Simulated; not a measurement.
# Ag2K2F7, a composed functional: a self-consistent calculation at fixed positions

Program: an electronic-structure code (development build), plane waves with its own PAW datasets. The cell is a crystal's, with a point defect. It was generated, and needn't be a real material.

## Input

Lengths are in Å, energies in eV and positions fractional. Keys for the starting density, mixing and convergence are left out.

```yaml
crystal:
  lattice:
    - [-0.01854, 5.895638, -0.029548]
    - [5.943716, -0.01854, 0.050806]
    - [2.914581, 2.96647, -5.593509]
  atoms:
    - { symbol: Ag, position: [0.480609, 0.999457, 0.996255] }
    - { symbol: Ag, position: [0.959866, 0.519484, 0.997497] }
    - { symbol: K, position: [0.254464, 0.281255, 0.50949] }
    - { symbol: K, position: [0.730303, 0.710032, 0.520884] }
    - { symbol: F, position: [0.800568, 0.290443, 0.756776] }
    - { symbol: F, position: [0.27069, 0.434194, 0.784169] }
    - { symbol: F, position: [0.482747, 0.933695, 0.74957] }
    - { symbol: F, position: [0.718459, 0.567666, 0.236381] }
    - { symbol: F, position: [0.233182, 0.677959, 0.231169] }
    - { symbol: F, position: [0.042592, 0.21219, 0.243512] }
    - { symbol: F, position: [0.51854, 0.006623, 0.263645] }
kpoints:
  mp_grid: { grid: [4, 4, 3], shift: [0.0, 0.0, 0.5] }
magnetization:
  spin_polarized: false
scf:
  occupations: { method: fermi_dirac, width: 0.0108 }
  lower_state_search: "off"
hamiltonian:
  pseudopotentials: { kind: paw }
  xc: { exchange: r2scan, correlation: pbe }
total_charge: -1
basis:
  ecutwfc: 500
```

## Result

- Free energy: -23956.2514 eV per cell, -2177.8410 eV per atom (its zero depends on the PAW datasets)
- Energy extrapolated to zero smearing: -23956.2485 eV per cell
- Valence electrons: 106
- k-points at the start of the run: 26
- Spin: not polarised

Electrons near each atom are the smooth valence density's integral over a sphere (radii in Å: Ag 1.40, K 1.40, F 0.96). The spheres may overlap, only waves up to 11 Å⁻¹ are summed, and the values aren't ionic charges.

| Atom | Electrons |
|---|---|
| Ag 1 | 18.39 |
| Ag 2 | 18.43 |
| K 3 | 7.91 |
| K 4 | 7.90 |
| F 5 | 6.73 |
| F 6 | 6.76 |
| F 7 | 6.76 |
| F 8 | 6.85 |
| F 9 | 6.74 |
| F 10 | 6.71 |
| F 11 | 6.72 |

Long-wave Fourier components of the smooth valence density, as its integral over the cell times exp(-iG·r), in electrons:

| h k l | d, Å | Re | Im |
|---|---|---|---|
| 0 0 1 | 5.603 | 21.2 | -4.80 |
| 0 1 0 | 5.288 | -5.64 | -2.59 |
| 1 0 1 | 5.239 | 0.83 | -4.20 |
| 0 1 1 | 5.214 | 8.05 | 0.95 |
| 1 0 0 | 5.196 | -7.44 | -0.06 |
| 1 -1 0 | 4.198 | -30.6 | 3.83 |
| 1 1 1 | 4.173 | -23.9 | -3.32 |
| 1 -1 1 | 3.391 | -40.5 | -8.72 |
| 1 1 0 | 3.355 | -41.4 | -12.2 |
| 1 1 2 | 3.339 | -36.2 | 3.16 |
| 1 -1 -1 | 3.329 | -31.9 | -2.76 |
| 0 1 -1 | 3.187 | -6.72 | 2.61 |
| 1 0 2 | 3.170 | 6.14 | 1.34 |
| 1 0 -1 | 3.141 | 1.77 | 4.63 |

This state isn't known to be the ground state.
